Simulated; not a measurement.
# Nd4Ta4O16, PBE +U: a self-consistent calculation at fixed positions

Program: an electronic-structure code (development build), plane waves with its own PAW datasets. The cell is a slab in vacuum. It was generated, and needn't be a real material.

## Input

Lengths are in Å, energies in eV and positions fractional. Keys for the starting density, mixing and convergence are left out.

```yaml
crystal:
  lattice:
    - [5.15354, 0.0, 0.0]
    - [0.014089, -5.467088, 0.0]
    - [0.0, 0.0, 27.22511261]
  atoms:
    - { symbol: Nd, position: [0.981051, 0.773932, 0.34281353], spin: 3.0 }
    - { symbol: Nd, position: [0.859361, 0.75755, 0.53895812], spin: 3.0 }
    - { symbol: Nd, position: [0.921965, 0.230899, 0.44404736], spin: 3.0 }
    - { symbol: Nd, position: [0.810399, 0.226478, 0.63360094], spin: 3.0 }
    - { symbol: Ta, position: [0.468855, 0.306494, 0.34451126] }
    - { symbol: Ta, position: [0.37132, 0.301083, 0.53937927] }
    - { symbol: Ta, position: [0.436426, 0.691463, 0.4372933] }
    - { symbol: Ta, position: [0.304877, 0.699943, 0.63581406] }
    - { symbol: O, position: [0.217567, 0.457285, 0.39240255] }
    - { symbol: O, position: [0.111826, 0.457434, 0.58882326] }
    - { symbol: O, position: [0.615395, 0.464012, 0.490803] }
    - { symbol: O, position: [0.503858, 0.45772, 0.68778825] }
    - { symbol: O, position: [0.680886, 0.543737, 0.39556695] }
    - { symbol: O, position: [0.560028, 0.534953, 0.59046527] }
    - { symbol: O, position: [0.156923, 0.538474, 0.4897919] }
    - { symbol: O, position: [0.048641, 0.540102, 0.68509253] }
    - { symbol: O, position: [0.251978, 0.074977, 0.31221175] }
    - { symbol: O, position: [0.148872, 0.054296, 0.50465688] }
    - { symbol: O, position: [0.706847, 0.06392, 0.37714672] }
    - { symbol: O, position: [0.574663, 0.073001, 0.571324] }
    - { symbol: O, position: [0.63443, 0.930045, 0.47869273] }
    - { symbol: O, position: [0.52707, 0.924024, 0.66922463] }
    - { symbol: O, position: [0.199381, 0.921282, 0.40798858] }
    - { symbol: O, position: [0.080547, 0.928273, 0.60388162] }
kpoints:
  mp_grid: { grid: [4, 4, 1], shift: [0.5, 0.0, 0.0] }
magnetization:
  spin_polarized: true
scf:
  occupations: { method: fermi_dirac }
hamiltonian:
  pseudopotentials: { kind: paw }
  xc: pbe
  hubbard:
    sites: [{ species: Nd, l: f, u_eff: 4.5 }]
    projectors: all-electron-ortho-atomic
efield:
  axis: 3
  dipole_correction: true
basis:
  ecutwfc: 420
```

## Result

- Free energy: -78152.8584 eV per cell, -3256.3691 eV per atom (its zero depends on the PAW datasets)
- Energy extrapolated to zero smearing: -78152.8180 eV per cell
- Valence electrons: 204
- k-points at the start of the run: 8
- Spin: collinear

Electrons near each atom are the smooth valence density's integral over a sphere (radii in Å: Nd 1.40, Ta 1.40, O 0.95). The spheres may overlap, only waves up to 11 Å⁻¹ are summed, and the values aren't ionic charges. The spin moments are the program's own, from other spheres that don't overlap.

| Atom | Electrons | Spin moment, μB |
|---|---|---|
| Nd 1 | 11.51 | 2.90 |
| Nd 2 | 11.66 | 2.84 |
| Nd 3 | 11.63 | 2.85 |
| Nd 4 | 11.54 | 2.84 |
| Ta 5 | 11.41 | -0.05 |
| Ta 6 | 11.72 | 0.00 |
| Ta 7 | 11.76 | 0.00 |
| Ta 8 | 11.78 | 0.03 |
| O 9 | 5.78 | -0.02 |
| O 10 | 5.79 | -0.01 |
| O 11 | 5.80 | -0.01 |
| O 12 | 5.35 | -0.98 |
| O 13 | 5.84 | 0.00 |
| O 14 | 5.81 | -0.01 |
| O 15 | 5.74 | -0.01 |
| O 16 | 5.45 | -0.56 |
| O 17 | 5.67 | -0.01 |
| O 18 | 5.74 | -0.01 |
| O 19 | 5.72 | 0.02 |
| O 20 | 5.82 | -0.01 |
| O 21 | 5.74 | -0.01 |
| O 22 | 5.62 | -0.22 |
| O 23 | 5.77 | -0.02 |
| O 24 | 5.81 | -0.02 |

Long-wave Fourier components of the smooth valence density, as its integral over the cell times exp(-iG·r), in electrons:

| h k l | d, Å | Re | Im |
|---|---|---|---|
| 0 0 1 | 27.225 | -156 | 1.81 |
| 0 0 2 | 13.613 | 52.1 | -1.36 |
| 0 0 3 | 9.075 | 26.5 | -0.60 |
| 0 0 4 | 6.806 | -37.4 | 1.22 |
| 0 1 0 | 5.467 | -11.3 | 0.77 |
| 0 0 5 | 5.445 | 5.59 | 0.46 |
| 0 1 1 | 5.360 | 4.96 | -10.1 |
| 0 1 -1 | 5.360 | 11.8 | 8.84 |
| 1 0 0 | 5.154 | -8.25 | -7.80 |
| 0 1 2 | 5.073 | -0.61 | 6.08 |
| 0 1 -2 | 5.073 | -4.67 | -6.16 |
| 1 0 1 | 5.064 | 2.40 | 0.60 |
| 1 0 -1 | 5.064 | 8.15 | 6.74 |
| 1 0 2 | 4.820 | 1.71 | 5.51 |

This state isn't known to be the ground state. An open f shell has many self-consistent states, and a run often ends in a higher one.
